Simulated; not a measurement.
# Sb3CuHf2, r2SCAN: a self-consistent calculation at fixed positions

Program: an electronic-structure code (development build), plane waves with its own PAW datasets. The cell matches entry 1526691 of the Crystallography Open Database, at 1.043 times its volume per atom.

## Input

Lengths are in Å, energies in eV and positions fractional. Keys for the starting density, mixing and convergence are left out.

```yaml
crystal:
  lattice:
    - [3.976963, 0.0, 0.0]
    - [0.0, 3.976963, 0.0]
    - [0.0, 0.0, 8.716035]
  atoms:
    - { symbol: Sb, position: [0.5, 0.5, 0.0] }
    - { symbol: Cu, position: [0.0, 0.0, 0.0] }
    - { symbol: Hf, position: [0.0, 0.5, 0.734] }
    - { symbol: Hf, position: [0.5, 0.0, 0.266] }
    - { symbol: Sb, position: [0.0, 0.5, 0.382] }
    - { symbol: Sb, position: [0.5, 0.0, 0.618] }
kpoints:
  mp_grid: { grid: [5, 5, 2], shift: [0.0, 0.0, 0.5] }
magnetization:
  spin_polarized: false
scf:
  occupations: { method: fermi_dirac, width: 0.0201 }
  lower_state_search: "off"
hamiltonian:
  pseudopotentials: { kind: paw }
  xc: r2scan
basis:
  ecutwfc: 500
```

## Result

- Free energy: -57597.0248 eV per cell, -9599.5041 eV per atom (its zero depends on the PAW datasets)
- Energy extrapolated to zero smearing: -57597.0229 eV per cell
- Valence electrons: 116
- k-points at the start of the run: 6
- Spin: not polarised

Electrons near each atom are the smooth valence density's integral over a sphere (radii in Å: Sb 1.40, Cu 1.40, Hf 1.40). The spheres may overlap, only waves up to 11 Å⁻¹ are summed, and the values aren't ionic charges.

| Atom | Electrons |
|---|---|
| Sb 1 | 13.16 |
| Cu 2 | 18.40 |
| Hf 3 | 23.82 |
| Hf 4 | 23.82 |
| Sb 5 | 13.23 |
| Sb 6 | 13.23 |

Long-wave Fourier components of the smooth valence density, as its integral over the cell times exp(-iG·r), in electrons:

| h k l | d, Å | Re | Im |
|---|---|---|---|
| 0 0 1 | 8.716 | 6.75 | 0.00 |
| 0 0 2 | 4.358 | -11.2 | 0.00 |
| 0 1 0 | 3.977 | 5.29 | 0.00 |
| 1 0 0 | 3.977 | 5.29 | 0.00 |
| 0 1 1 | 3.618 | 5.47 | -24.6 |
| 0 1 -1 | 3.618 | 5.47 | 24.6 |
| 1 0 1 | 3.618 | 5.47 | 24.6 |
| 1 0 -1 | 3.618 | 5.47 | -24.6 |
| 0 1 2 | 2.938 | 5.73 | -10.6 |
| 0 1 -2 | 2.938 | 5.73 | 10.6 |
| 1 0 2 | 2.938 | 5.73 | 10.6 |
| 1 0 -2 | 2.938 | 5.73 | -10.6 |
| 0 0 3 | 2.905 | 43.7 | 0.00 |
| 1 1 0 | 2.812 | -27.4 | 0.00 |

This state isn't known to be the ground state.
